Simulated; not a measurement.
# Bi2Ba2S8B2, PBE: a self-consistent calculation at fixed positions

Program: an electronic-structure code (development build), plane waves with its own PAW datasets. The cell matches entry 4316058 of the Crystallography Open Database, at 1.048 times its volume per atom.

## Input

Lengths are in Å, energies in eV and positions fractional. Keys for the starting density, mixing and convergence are left out.

```yaml
crystal:
  lattice:
    - [0.0, 6.344758, 0.0]
    - [7.613365, -3.172379, 0.0]
    - [1.544605, 0.0, -7.522039]
  atoms:
    - { symbol: Bi, position: [0.4535, 0.907, 0.2573] }
    - { symbol: Bi, position: [0.5465, 0.093, 0.7427] }
    - { symbol: Ba, position: [0.81908, 0.63816, 0.69226] }
    - { symbol: Ba, position: [0.18092, 0.36184, 0.30774] }
    - { symbol: S, position: [0.3411, 0.6822, 0.5497] }
    - { symbol: S, position: [0.6589, 0.3178, 0.4503] }
    - { symbol: S, position: [0.9657, 0.9314, 0.3195] }
    - { symbol: S, position: [0.0343, 0.0686, 0.6805] }
    - { symbol: S, position: [0.61098, 0.71916, 0.0688] }
    - { symbol: S, position: [0.89182, 0.28084, 0.9312] }
    - { symbol: S, position: [0.38902, 0.28084, 0.9312] }
    - { symbol: S, position: [0.10818, 0.71916, 0.0688] }
    - { symbol: B, position: [0.8969, 0.7938, 0.1556] }
    - { symbol: B, position: [0.1031, 0.2062, 0.8444] }
kpoints:
  mp_grid: { grid: [3, 3, 3], shift: [0.0, 0.5, 0.0] }
magnetization:
  spin_polarized: false
scf:
  occupations: { method: fermi_dirac }
  lower_state_search: "off"
hamiltonian:
  pseudopotentials: { kind: paw }
  xc: pbe
basis:
  ecutwfc: 420
```

## Result

- Free energy: -44233.7877 eV per cell, -3159.5563 eV per atom (its zero depends on the PAW datasets)
- Energy extrapolated to zero smearing: -44233.7877 eV per cell
- Valence electrons: 104
- k-points at the start of the run: 10
- Spin: not polarised

Electrons near each atom are the smooth valence density's integral over a sphere (radii in Å: Bi 1.40, Ba 1.40, S 1.32, B 1.15). The spheres may overlap, only waves up to 11 Å⁻¹ are summed, and the values aren't ionic charges.

| Atom | Electrons |
|---|---|
| Bi 1 | 12.65 |
| Bi 2 | 12.65 |
| Ba 3 | 7.31 |
| Ba 4 | 7.31 |
| S 5 | 5.25 |
| S 6 | 5.25 |
| S 7 | 5.49 |
| S 8 | 5.49 |
| S 9 | 5.45 |
| S 10 | 5.45 |
| S 11 | 5.45 |
| S 12 | 5.45 |
| B 13 | 3.26 |
| B 14 | 3.26 |

Long-wave Fourier components of the smooth valence density, as the integral over the cell of the density times exp(-iG·r), in electrons:

| h k l | d, Å | Re | Im |
|---|---|---|---|
| 0 0 1 | 7.522 | 0.50 | 0.00 |
| 0 1 0 | 7.458 | 14.1 | 0.00 |
| 0 1 1 | 5.925 | 15.9 | 0.00 |
| 1 0 0 | 5.838 | -9.28 | 0.00 |
| 1 -1 0 | 5.838 | -9.28 | 0.00 |
| 0 1 -1 | 4.832 | -15.3 | 0.00 |
| 1 0 1 | 4.799 | -8.60 | 0.00 |
| 1 -1 -1 | 4.799 | -8.60 | 0.00 |
| 1 0 -1 | 4.446 | 12.0 | 0.00 |
| 1 -1 1 | 4.446 | 12.0 | 0.00 |
| 1 1 0 | 3.913 | -10.2 | 0.00 |
| 1 -2 0 | 3.913 | -10.2 | 0.00 |
| 0 0 2 | 3.761 | -16.9 | 0.00 |
| 0 2 0 | 3.729 | -10.3 | 0.00 |

This state isn't known to be the ground state.
